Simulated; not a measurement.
# Tb6Co2, r2SCAN: a self-consistent calculation at fixed positions

Program: an electronic-structure code (development build), plane waves with its own PAW datasets. The cell is a known structure type with other elements put in, at an estimated volume. It was generated, and needn't be a real material.

## Input

Lengths are in Å, energies in eV and positions fractional. Keys for the starting density, mixing and convergence are left out.

```yaml
crystal:
  lattice:
    - [3.57199099, 0.0, 0.0]
    - [1.7859955, -5.64117666, 0.0]
    - [0.0, 0.0, -9.47734181]
  atoms:
    - { symbol: Tb, position: [0.0778, 0.8444, 0.75] }
    - { symbol: Tb, position: [0.9222, 0.1556, 0.25] }
    - { symbol: Tb, position: [0.3678, 0.2644, 0.9467] }
    - { symbol: Tb, position: [0.6322, 0.7356, 0.4467] }
    - { symbol: Tb, position: [0.6322, 0.7356, 0.0533] }
    - { symbol: Tb, position: [0.3678, 0.2644, 0.5533] }
    - { symbol: Co, position: [0.778, 0.444, 0.75] }
    - { symbol: Co, position: [0.222, 0.556, 0.25] }
kpoints:
  mp_grid: { grid: [5, 3, 2], shift: [0.5, 0.0, 0.5] }
magnetization:
  spin_polarized: true
scf:
  occupations: { method: fermi_dirac }
hamiltonian:
  pseudopotentials: { kind: paw }
  xc: r2scan
basis:
  ecutwfc: 500
```

## Result

- Free energy: -70004.4767 eV per cell, -8750.5596 eV per atom (its zero depends on the PAW datasets)
- Energy extrapolated to zero smearing: -70004.3189 eV per cell
- Valence electrons: 148
- k-points at the start of the run: 15 (the crystal's symmetry wasn't imposed)
- Spin: collinear
- Total spin moment of the cell: about 0.0 μB

Electrons near each atom are the smooth valence density's integral over a sphere (radii in Å: Tb 1.40, Co 1.39). The spheres may overlap, only waves up to 11 Å⁻¹ are summed, and the values aren't ionic charges. The spin moments are the program's own, from other spheres that don't overlap.

| Atom | Electrons | Spin moment, μB |
|---|---|---|
| Tb 1 | 16.78 | 6.29 |
| Tb 2 | 16.78 | -6.29 |
| Tb 3 | 16.86 | 6.17 |
| Tb 4 | 16.86 | -6.17 |
| Tb 5 | 16.86 | -6.17 |
| Tb 6 | 16.86 | 6.17 |
| Co 7 | 16.61 | -1.22 |
| Co 8 | 16.61 | 1.22 |

Long-wave Fourier components of the smooth valence density, as the integral over the cell of the density times exp(-iG·r), in electrons:

| h k l | d, Å | Re | Im |
|---|---|---|---|
| 0 1 0 | 5.641 | -17.1 | 0.00 |
| 0 1 1 | 4.847 | 5.12 | 0.00 |
| 0 1 -1 | 4.847 | -5.12 | 0.00 |
| 0 0 2 | 4.739 | -12.9 | 0.00 |
| 0 1 2 | 3.628 | 7.56 | 0.00 |
| 0 1 -2 | 3.628 | 7.56 | 0.00 |
| 1 1 0 | 3.405 | -6.95 | 0.00 |
| 1 0 0 | 3.405 | -6.95 | 0.00 |
| 1 1 1 | 3.205 | 2.75 | 0.00 |
| 1 1 -1 | 3.205 | -2.75 | 0.00 |
| 1 0 1 | 3.205 | -2.75 | 0.00 |
| 1 0 -1 | 3.205 | 2.75 | 0.00 |
| 0 2 0 | 2.821 | -32.6 | 0.00 |
| 1 1 2 | 2.765 | -45.8 | 0.00 |

This state isn't known to be the ground state. An open f shell has many self-consistent states, and a run often ends in a higher one.
